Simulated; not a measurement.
# HfSi2, r2SCAN: a self-consistent calculation at fixed positions

Program: an electronic-structure code (development build), plane waves with its own PAW datasets. The cell is a known structure type with other elements put in, then strained and with its atoms displaced. It was generated, and needn't be a real material.

## Input

Lengths are in Å, energies in eV and positions fractional. Keys for the starting density, mixing and convergence are left out.

```yaml
crystal:
  lattice:
    - [3.587668, -0.048634, 0.111975]
    - [-1.835953, 3.31362, -0.064983]
    - [0.1241, -0.011512, 3.93257]
  atoms:
    - { symbol: Hf, position: [0.999687, 0.996892, 0.007537] }
    - { symbol: Si, position: [0.312636, 0.638931, 0.509297] }
    - { symbol: Si, position: [0.656404, 0.322621, 0.497635] }
kpoints:
  mp_grid: { grid: [6, 6, 5], shift: [0.0, 0.0, 0.0] }
magnetization:
  spin_polarized: false
scf:
  occupations: { method: fermi_dirac }
  lower_state_search: "off"
hamiltonian:
  pseudopotentials: { kind: paw }
  xc: r2scan
basis:
  ecutwfc: 500
```

## Result

- Free energy: -17010.6106 eV per cell, -5670.2035 eV per atom (its zero depends on the PAW datasets)
- Energy extrapolated to zero smearing: -17010.5878 eV per cell
- Valence electrons: 34
- k-points at the start of the run: 92
- Spin: not polarised

Electrons near each atom are the smooth valence density's integral over a sphere (radii in Å: Hf 1.40, Si 1.40). The spheres may overlap, only waves up to 11 Å⁻¹ are summed, and the values aren't ionic charges.

| Atom | Electrons |
|---|---|
| Hf 1 | 24.00 |
| Si 2 | 4.31 |
| Si 3 | 4.32 |

Long-wave Fourier components of the smooth valence density, as the integral over the cell of the density times exp(-iG·r), in electrons:

| h k l | d, Å | Re | Im |
|---|---|---|---|
| 0 0 1 | 3.927 | 16.2 | -0.87 |
| 0 1 0 | 3.288 | 16.9 | 0.15 |
| 1 -1 0 | 3.180 | 16.8 | -0.29 |
| 1 0 0 | 3.111 | 16.6 | -0.09 |
| 1 -1 1 | 2.544 | 15.9 | -1.02 |
| 0 1 -1 | 2.527 | 15.9 | 1.12 |
| 0 1 1 | 2.516 | 15.8 | -0.37 |
| 1 0 1 | 2.503 | 15.7 | -0.65 |
| 1 -1 -1 | 2.405 | 15.0 | 0.44 |
| 1 0 -1 | 2.379 | 14.7 | 0.75 |
| 0 0 2 | 1.963 | 11.8 | -1.12 |
| 1 -2 0 | 1.892 | 11.2 | -0.41 |
| 1 1 0 | 1.848 | 10.8 | 0.19 |
| 2 -1 0 | 1.791 | 10.1 | -0.19 |

This state isn't known to be the ground state.
